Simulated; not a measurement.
# Ba4Fe2Mo2O12, PBE +U: a self-consistent calculation at fixed positions

Program: an electronic-structure code (development build), plane waves with its own PAW datasets. The cell matches entry 1533033 of the Crystallography Open Database, at 1.021 times its volume per atom.

## Input

Lengths are in Å, energies in eV and positions fractional. Keys for the starting density, mixing and convergence are left out.

```yaml
crystal:
  lattice:
    - [0.0, 4.06301023, 4.06301023]
    - [8.12602046, 0.0, 8.12602046]
    - [4.06301023, 4.06301023, 0.0]
  atoms:
    - { symbol: Ba, position: [0.25, 0.125, 0.25], spin: 0.0 }
    - { symbol: Ba, position: [0.25, 0.625, 0.25], spin: 0.0 }
    - { symbol: Ba, position: [0.75, 0.375, 0.75], spin: 0.0 }
    - { symbol: Ba, position: [0.75, 0.875, 0.75], spin: 0.0 }
    - { symbol: Fe, position: [0.5, 0.25, 0.5], spin: 4.0 }
    - { symbol: Fe, position: [0.5, 0.75, 0.5], spin: -4.0 }
    - { symbol: Mo, position: [0.0, 0.0, 0.0], spin: 2.0 }
    - { symbol: Mo, position: [0.0, 0.5, 0.0], spin: -2.0 }
    - { symbol: O, position: [0.7568, 0.1216, 0.2432], spin: 0.0 }
    - { symbol: O, position: [0.7568, 0.6216, 0.2432], spin: 0.0 }
    - { symbol: O, position: [0.2432, 0.3784, 0.2432], spin: 0.0 }
    - { symbol: O, position: [0.2432, 0.8784, 0.2432], spin: 0.0 }
    - { symbol: O, position: [0.2432, 0.3784, 0.7568], spin: 0.0 }
    - { symbol: O, position: [0.2432, 0.8784, 0.7568], spin: 0.0 }
    - { symbol: O, position: [0.7568, 0.1216, 0.7568], spin: 0.0 }
    - { symbol: O, position: [0.7568, 0.6216, 0.7568], spin: 0.0 }
    - { symbol: O, position: [0.2432, 0.1216, 0.7568], spin: 0.0 }
    - { symbol: O, position: [0.2432, 0.6216, 0.7568], spin: 0.0 }
    - { symbol: O, position: [0.7568, 0.3784, 0.2432], spin: 0.0 }
    - { symbol: O, position: [0.7568, 0.8784, 0.2432], spin: 0.0 }
kpoints:
  mp_grid: { grid: [4, 2, 4], shift: [0.0, 0.5, 0.0] }
magnetization:
  spin_polarized: true
scf:
  occupations: { method: fermi_dirac }
hamiltonian:
  pseudopotentials: { kind: paw }
  xc: pbe
  hubbard:
    projectors: all-electron-ortho-atomic
    sites: [{ species: Fe, l: d, u_eff: 6.5 }]
basis:
  ecutwfc: 420
```

## Result

- Free energy: -49492.5188 eV per cell, -2474.6259 eV per atom (its zero depends on the PAW datasets)
- Energy extrapolated to zero smearing: -49492.5185 eV per cell
- Valence electrons: 172
- k-points at the start of the run: 16 (the crystal's symmetry wasn't imposed)
- Spin: collinear
- Total spin moment of the cell: about 0.0 μB

Electrons near each atom are the smooth valence density's integral over a sphere (radii in Å: Ba 1.40, Fe 1.40, Mo 1.40, O 0.95). The spheres may overlap, only waves up to 11 Å⁻¹ are summed, and the values aren't ionic charges. The spin moments are the program's own, from other spheres that don't overlap.

| Atom | Electrons | Spin moment, μB |
|---|---|---|
| Ba 1 | 7.42 | 0.00 |
| Ba 2 | 7.42 | 0.00 |
| Ba 3 | 7.42 | 0.00 |
| Ba 4 | 7.42 | 0.00 |
| Fe 5 | 15.56 | 3.46 |
| Fe 6 | 15.56 | -3.46 |
| Mo 7 | 13.31 | 0.00 |
| Mo 8 | 13.31 | 0.00 |
| O 9 | 5.69 | 0.01 |
| O 10 | 5.70 | -0.02 |
| O 11 | 5.70 | 0.02 |
| O 12 | 5.70 | -0.02 |
| O 13 | 5.69 | 0.01 |
| O 14 | 5.70 | -0.02 |
| O 15 | 5.70 | 0.02 |
| O 16 | 5.70 | -0.02 |
| O 17 | 5.70 | 0.02 |
| O 18 | 5.69 | -0.01 |
| O 19 | 5.70 | 0.02 |
| O 20 | 5.69 | -0.01 |

Long-wave Fourier components of the smooth valence density, as its integral over the cell times exp(-iG·r), in electrons:

| h k l | d, Å | Re | Im |
|---|---|---|---|
| 0 1 1 | 4.900 | 0.00 | -0.03 |
| 1 1 0 | 4.900 | 0.00 | 0.03 |
| 0 0 1 | 4.692 | -3.45 | 0.00 |
| 0 2 0 | 4.692 | -3.43 | 0.00 |
| 1 0 0 | 4.692 | -3.45 | 0.00 |
| 1 2 1 | 4.692 | -3.48 | 0.00 |
| 0 2 1 | 4.063 | 44.5 | 0.00 |
| 1 0 1 | 4.063 | 44.5 | 0.00 |
| 1 2 0 | 4.063 | 44.5 | 0.00 |
| 0 1 -1 | 3.728 | 0.00 | -0.04 |
| 1 -1 0 | 3.728 | 0.00 | -0.04 |
| 0 3 1 | 3.128 | 0.00 | 0.03 |
| 1 3 0 | 3.128 | 0.00 | -0.03 |
| 0 2 -1 | 2.873 | 31.5 | 0.00 |

This state isn't known to be the ground state.
